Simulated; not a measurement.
# Ca2Au4, a composed functional: a self-consistent calculation at fixed positions

Program: an electronic-structure code (development build), plane waves with its own PAW datasets. The cell matches entry 1510368 of the Crystallography Open Database, at 0.987 times its volume per atom.

## Input

Lengths are in Å, energies in eV and positions fractional. Keys for the starting density, mixing and convergence are left out.

```yaml
crystal:
  lattice:
    - [-2.290012, 3.527117, 4.01001]
    - [4.580024, 0.0, 0.0]
    - [2.290012, 3.527117, -4.01001]
  atoms:
    - { symbol: Ca, position: [0.8, 0.55, 0.7] }
    - { symbol: Ca, position: [0.2, 0.45, 0.3] }
    - { symbol: Au, position: [0.22, 0.17, 0.88] }
    - { symbol: Au, position: [0.62, 0.17, 0.28] }
    - { symbol: Au, position: [0.78, 0.83, 0.12] }
    - { symbol: Au, position: [0.38, 0.83, 0.72] }
kpoints:
  mp_grid: { grid: [2, 3, 2], shift: [0, 0, 0] }
magnetization:
  spin_polarized: false
scf:
  occupations: { method: fermi_dirac }
hamiltonian:
  pseudopotentials: { kind: paw }
  xc: { exchange: pbesol, correlation: pbesol, exx: { coeff: 0.154 } }
basis:
  ecutwfc: 420
```

## Result

The hybrid ran on the mesh above. Its free energy and density were then corrected to a 4×5×4 mesh, by adding the change that a PBEsol run showed between the two meshes.

- Free energy: -55726.4361 eV per cell, -9287.7394 eV per atom (its zero depends on the PAW datasets)
- Valence electrons: 96
- k-points at the start of the run: 6
- Spin: not polarised

Electrons near each atom are the smooth valence density's integral over a sphere (radii in Å: Ca 1.40, Au 1.40). The spheres may overlap, only waves up to 11 Å⁻¹ are summed, and the values aren't ionic charges.

| Atom | Electrons |
|---|---|
| Ca 1 | 8.42 |
| Ca 2 | 8.42 |
| Au 3 | 17.98 |
| Au 4 | 17.98 |
| Au 5 | 17.98 |
| Au 6 | 17.98 |

Long-wave Fourier components of the smooth valence density, as its integral over the cell times exp(-iG·r), in electrons:

| h k l | d, Å | Re | Im |
|---|---|---|---|
| 0 0 1 | 5.297 | 12.6 | 0.00 |
| 1 0 0 | 5.297 | -12.6 | 0.00 |
| 1 0 -1 | 4.010 | -19.7 | 0.00 |
| 0 1 0 | 3.977 | 14.6 | 0.00 |
| 1 -1 -1 | 3.977 | 14.6 | 0.00 |
| 1 0 1 | 3.527 | 30.6 | 0.00 |
| 0 1 -1 | 2.774 | 17.4 | 0.00 |
| 1 1 0 | 2.774 | -17.4 | 0.00 |
| 1 -1 -2 | 2.774 | 17.4 | 0.00 |
| 2 -1 -1 | 2.774 | -17.4 | 0.00 |
| 0 0 2 | 2.648 | -26.1 | 0.00 |
| 2 0 0 | 2.648 | -26.1 | 0.00 |
| 0 1 2 | 2.639 | 25.5 | 0.00 |
| 1 1 1 | 2.639 | 25.5 | 0.00 |

This state isn't known to be the ground state.
